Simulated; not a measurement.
# La4Ca4Au4, PBE with spin-orbit coupling: a self-consistent calculation at fixed positions

Program: an electronic-structure code (development build), plane waves with its own PAW datasets. The cell is a known structure type with other elements put in, at an estimated volume. It was generated, and needn't be a real material.

## Input

Lengths are in Å, energies in eV and positions fractional. Keys for the starting density, mixing and convergence are left out.

```yaml
crystal:
  lattice:
    - [2.304267, 3.991113, 0.0]
    - [-2.304277, 3.991113, 0.0]
    - [0.0, 0.0, 16.723127]
  atoms:
    - { symbol: La, position: [0.0, 0.0, 0.0] }
    - { symbol: La, position: [0.0, 0.0, 0.5] }
    - { symbol: Ca, position: [0.33333, 0.33334, 0.1128] }
    - { symbol: Ca, position: [0.66667, 0.66666, 0.6128] }
    - { symbol: Ca, position: [0.33333, 0.33334, 0.3872] }
    - { symbol: Ca, position: [0.66667, 0.66666, 0.8872] }
    - { symbol: Au, position: [0.33333, 0.33334, 0.65742] }
    - { symbol: Au, position: [0.66667, 0.66666, 0.15742] }
    - { symbol: Au, position: [0.33333, 0.33334, 0.84258] }
    - { symbol: Au, position: [0.66667, 0.66666, 0.34258] }
    - { symbol: La, position: [0.0, 0.0, 0.25] }
    - { symbol: La, position: [0.0, 0.0, 0.75] }
kpoints:
  mp_grid: { grid: [5, 5, 1], shift: [0.0, 0.0, 0.0] }
magnetization:
  noncollinear: true
  spin_orbit: true
scf:
  occupations: { method: fermi_dirac, width: 0.032 }
hamiltonian:
  pseudopotentials: { kind: paw_fr }
  xc: pbe
basis:
  ecutwfc: 420
```

## Result

- Free energy: -85038.2060 eV per cell, -7086.5172 eV per atom (its zero depends on the PAW datasets)
- Energy extrapolated to zero smearing: -85038.1840 eV per cell
- Valence electrons: 160
- k-points at the start of the run: 5
- Spin: spinor wavefunctions, with every site's spin moment under 0.01 μB

Electrons near each atom are the smooth valence density's integral over a sphere (radii in Å: La 1.40, Ca 1.40, Au 1.40). The spheres may overlap, only waves up to 11 Å⁻¹ are summed, and the values aren't ionic charges.

| Atom | Electrons |
|---|---|
| La 1 | 8.28 |
| La 2 | 8.28 |
| Ca 3 | 8.74 |
| Ca 4 | 8.74 |
| Ca 5 | 8.74 |
| Ca 6 | 8.74 |
| Au 7 | 17.98 |
| Au 8 | 17.98 |
| Au 9 | 17.98 |
| Au 10 | 17.98 |
| La 11 | 8.30 |
| La 12 | 8.30 |

Long-wave Fourier components of the smooth valence density, as its integral over the cell times exp(-iG·r), in electrons:

| h k l | d, Å | Re | Im |
|---|---|---|---|
| 0 0 2 | 8.362 | -22.7 | 0.00 |
| 0 0 4 | 4.181 | -42.5 | 0.00 |
| 0 1 0 | 3.991 | -18.8 | 0.00 |
| 1 0 0 | 3.991 | -18.8 | 0.00 |
| 1 1 0 | 3.991 | -18.8 | 0.00 |
| 0 1 1 | 3.882 | 25.6 | 0.00 |
| 0 1 -1 | 3.882 | -25.6 | 0.00 |
| 1 0 1 | 3.882 | 25.6 | 0.00 |
| 1 0 -1 | 3.882 | -25.6 | 0.00 |
| 1 1 1 | 3.882 | -25.6 | 0.00 |
| 1 1 -1 | 3.882 | 25.6 | 0.00 |
| 0 1 2 | 3.602 | 8.55 | 0.00 |
| 0 1 -2 | 3.602 | 8.55 | 0.00 |
| 1 0 2 | 3.602 | 8.55 | 0.00 |

This state isn't known to be the ground state.
